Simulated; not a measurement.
# Gd3H3Ge3, a composed functional: a self-consistent calculation at fixed positions

Program: an electronic-structure code (development build), plane waves with its own PAW datasets. The cell is a known structure type with other elements put in, then strained and with its atoms displaced. It was generated, and needn't be a real material.

## Input

Lengths are in Å, energies in eV and positions fractional. Keys for the starting density, mixing and convergence are left out.

```yaml
crystal:
  lattice:
    - [6.849053, -0.01676, 0.102673]
    - [-3.439041, 5.708313, 0.068155]
    - [0.060671, 0.081532, 3.946487]
  atoms:
    - { symbol: Gd, position: [0.416179, 0.994894, 0.988124] }
    - { symbol: Gd, position: [0.587159, 0.592476, 0.006224] }
    - { symbol: Gd, position: [0.994801, 0.40827, 0.995956] }
    - { symbol: H, position: [0.773385, 0.993717, 0.49293] }
    - { symbol: H, position: [0.259732, 0.257773, 0.512136] }
    - { symbol: H, position: [0.988091, 0.748242, 0.514046] }
    - { symbol: Ge, position: [0.668828, 0.326594, 0.502395] }
    - { symbol: Ge, position: [0.34399, 0.667076, 0.494895] }
    - { symbol: Ge, position: [0.993038, 0.998848, 0.002688] }
kpoints:
  mp_grid: { grid: [3, 3, 5], shift: [0.0, 0.5, 0.0] }
magnetization:
  spin_polarized: false
scf:
  occupations: { method: fermi_dirac, width: 0.0229 }
  lower_state_search: standard
hamiltonian:
  pseudopotentials: { kind: paw }
  xc: { exchange: r2scan, correlation: pbe }
basis:
  ecutwfc: 500
```

## Result

- Free energy: -40964.3127 eV per cell, -4551.5903 eV per atom (its zero depends on the PAW datasets)
- Energy extrapolated to zero smearing: -40964.3042 eV per cell
- Valence electrons: 99
- k-points at the start of the run: 23
- Spin: not polarised

Electrons near each atom are the smooth valence density's integral over a sphere (radii in Å: Gd 1.40, H 0.66, Ge 1.40). The spheres may overlap, only waves up to 11 Å⁻¹ are summed, and the values aren't ionic charges.

| Atom | Electrons |
|---|---|
| Gd 1 | 15.98 |
| Gd 2 | 15.98 |
| Gd 3 | 15.98 |
| H 4 | 0.49 |
| H 5 | 0.49 |
| H 6 | 0.48 |
| Ge 7 | 13.24 |
| Ge 8 | 13.25 |
| Ge 9 | 12.89 |

Long-wave Fourier components of the smooth valence density, as its integral over the cell times exp(-iG·r), in electrons:

| h k l | d, Å | Re | Im |
|---|---|---|---|
| 1 -1 0 | 5.884 | -10.1 | 2.35 |
| 1 0 0 | 5.853 | -10.6 | 1.91 |
| 0 1 0 | 5.696 | -8.93 | 0.44 |
| 0 0 1 | 3.942 | 24.8 | 0.50 |
| 2 -1 0 | 3.423 | 16.5 | 19.0 |
| 1 0 1 | 3.344 | 12.4 | 0.49 |
| 1 -2 0 | 3.329 | 15.8 | -22.0 |
| 1 1 0 | 3.312 | 16.1 | -21.3 |
| 0 1 1 | 3.307 | 12.5 | 1.49 |
| 1 -1 1 | 3.282 | 12.0 | -0.81 |
| 1 -1 -1 | 3.268 | 10.4 | 2.16 |
| 1 0 -1 | 3.200 | 11.6 | 0.62 |
| 0 1 -1 | 3.180 | 10.7 | -0.21 |
| 2 -2 0 | 2.942 | 20.0 | 2.24 |

This state isn't known to be the ground state.
